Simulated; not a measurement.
# Ba2YPd3O7, a composed functional: a self-consistent calculation at fixed positions

Program: an electronic-structure code (development build), plane waves with its own PAW datasets. The cell is a known structure type with other elements put in, at an estimated volume. It was generated, and needn't be a real material.

## Input

Lengths are in Å, energies in eV and positions fractional. Keys for the starting density, mixing and convergence are left out.

```yaml
crystal:
  lattice:
    - [3.847348, 0.0, 0.0]
    - [0.0, 3.912917, 0.0]
    - [0.0, 0.0, 11.760407]
  atoms:
    - { symbol: Ba, position: [0.5, 0.5, 0.1839] }
    - { symbol: Ba, position: [0.5, 0.5, 0.8161] }
    - { symbol: "Y", position: [0.5, 0.5, 0.5] }
    - { symbol: Pd, position: [0.0, 0.0, 0.0] }
    - { symbol: Pd, position: [0.0, 0.0, 0.3547] }
    - { symbol: Pd, position: [0.0, 0.0, 0.6453] }
    - { symbol: O, position: [0.0, 0.0, 0.1581] }
    - { symbol: O, position: [0.0, 0.0, 0.8419] }
    - { symbol: O, position: [0.5, 0.0, 0.3779] }
    - { symbol: O, position: [0.5, 0.0, 0.6221] }
    - { symbol: O, position: [0.0, 0.5, 0.3776] }
    - { symbol: O, position: [0.0, 0.5, 0.6224] }
    - { symbol: O, position: [0.0, 0.5, 0.0] }
kpoints:
  mp_grid: { grid: [5, 5, 2], shift: [0.5, 0.5, 0.0] }
magnetization:
  spin_polarized: false
scf:
  occupations: { method: methfessel_paxton, width: 0.0153 }
  lower_state_search: "off"
hamiltonian:
  pseudopotentials: { kind: paw }
  xc: { exchange: rpw86, correlation: lda }
basis:
  ecutwfc: 420
```

## Result

- Free energy: -41348.9908 eV per cell, -3180.6916 eV per atom (its zero depends on the PAW datasets)
- Energy extrapolated to zero smearing: -41348.9907 eV per cell
- Valence electrons: 127
- k-points at the start of the run: 18
- Spin: not polarised

Electrons near each atom are the smooth valence density's integral over a sphere (radii in Å: Ba 1.40, Y 1.40, Pd 1.40, O 0.95). The spheres may overlap, only waves up to 11 Å⁻¹ are summed, and the values aren't ionic charges.

| Atom | Electrons |
|---|---|
| Ba 1 | 7.43 |
| Ba 2 | 7.43 |
| Y 3 | 8.90 |
| Pd 4 | 18.15 |
| Pd 5 | 17.93 |
| Pd 6 | 17.93 |
| O 7 | 5.77 |
| O 8 | 5.77 |
| O 9 | 5.83 |
| O 10 | 5.83 |
| O 11 | 5.81 |
| O 12 | 5.81 |
| O 13 | 5.75 |

Long-wave Fourier components of the smooth valence density, as its integral over the cell times exp(-iG·r), in electrons:

| h k l | d, Å | Re | Im |
|---|---|---|---|
| 0 0 1 | 11.760 | -11.4 | 0.00 |
| 0 0 2 | 5.880 | 8.52 | 0.00 |
| 0 0 3 | 3.920 | 30.8 | 0.00 |
| 0 1 0 | 3.913 | 29.2 | 0.00 |
| 1 0 0 | 3.847 | 39.4 | 0.00 |
| 0 1 1 | 3.713 | 0.10 | 0.00 |
| 0 1 -1 | 3.713 | 0.10 | 0.00 |
| 1 0 1 | 3.657 | 10.1 | 0.00 |
| 1 0 -1 | 3.657 | 10.1 | 0.00 |
| 0 1 2 | 3.258 | -2.87 | 0.00 |
| 0 1 -2 | 3.258 | -2.87 | 0.00 |
| 1 0 2 | 3.220 | 6.37 | 0.00 |
| 1 0 -2 | 3.220 | 6.37 | 0.00 |
| 0 0 4 | 2.940 | -23.2 | 0.00 |

This state isn't known to be the ground state.
